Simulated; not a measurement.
# Nd2Si2Ru2, PBE: a self-consistent calculation at fixed positions

Program: an electronic-structure code (development build), plane waves with its own PAW datasets. The cell is a known structure type with other elements put in, then strained and with its atoms displaced. It was generated, and needn't be a real material.

## Input

Lengths are in Å, energies in eV and positions fractional. Keys for the starting density, mixing and convergence are left out.

```yaml
crystal:
  lattice:
    - [4.212973, -0.006863, 0.004284]
    - [-0.006863, 4.1805, 0.004036]
    - [0.006947, 0.006546, 6.824685]
  atoms:
    - { symbol: Nd, position: [0.255445, 0.247705, 0.653671] }
    - { symbol: Nd, position: [0.707165, 0.740687, 0.317575] }
    - { symbol: Si, position: [0.262533, 0.212405, 0.181706] }
    - { symbol: Si, position: [0.763922, 0.757704, 0.824659] }
    - { symbol: Ru, position: [0.71439, 0.230721, 0.975691] }
    - { symbol: Ru, position: [0.281867, 0.780432, 0.996584] }
kpoints:
  mp_grid: { grid: [4, 4, 3], shift: [0.0, 0.0, 0.5] }
magnetization:
  spin_polarized: false
scf:
  occupations: { method: fermi_dirac }
  lower_state_search: "off"
hamiltonian:
  pseudopotentials: { kind: paw }
  xc: pbe
basis:
  ecutwfc: 420
```

## Result

- Free energy: -27691.2765 eV per cell, -4615.2128 eV per atom (its zero depends on the PAW datasets)
- Energy extrapolated to zero smearing: -27690.7130 eV per cell
- Valence electrons: 68
- k-points at the start of the run: 26
- Spin: not polarised

Electrons near each atom are the smooth valence density's integral over a sphere (radii in Å: Nd 1.40, Si 1.40, Ru 1.40). The spheres may overlap, only waves up to 11 Å⁻¹ are summed, and the values aren't ionic charges.

| Atom | Electrons |
|---|---|
| Nd 1 | 11.57 |
| Nd 2 | 11.60 |
| Si 3 | 3.85 |
| Si 4 | 3.96 |
| Ru 5 | 15.51 |
| Ru 6 | 15.55 |

Long-wave Fourier components of the smooth valence density, as its integral over the cell times exp(-iG·r), in electrons:

| h k l | d, Å | Re | Im |
|---|---|---|---|
| 0 0 1 | 6.825 | 19.9 | 1.40 |
| 1 0 0 | 4.213 | -7.96 | -0.40 |
| 0 1 0 | 4.181 | 4.07 | -0.10 |
| 1 0 1 | 3.588 | 5.45 | 2.83 |
| 1 0 -1 | 3.582 | -12.8 | -0.30 |
| 0 1 1 | 3.568 | 16.1 | 1.83 |
| 0 1 -1 | 3.562 | -8.49 | 0.86 |
| 0 0 2 | 3.412 | 11.2 | 2.38 |
| 1 -1 0 | 2.972 | -4.37 | -0.29 |
| 1 1 0 | 2.963 | 3.24 | -2.37 |
| 1 -1 1 | 2.725 | -21.1 | -3.14 |
| 1 -1 -1 | 2.725 | -23.6 | 0.62 |
| 1 1 1 | 2.720 | 18.7 | 1.90 |
| 1 1 -1 | 2.715 | 23.4 | -1.43 |

This state isn't known to be the ground state.
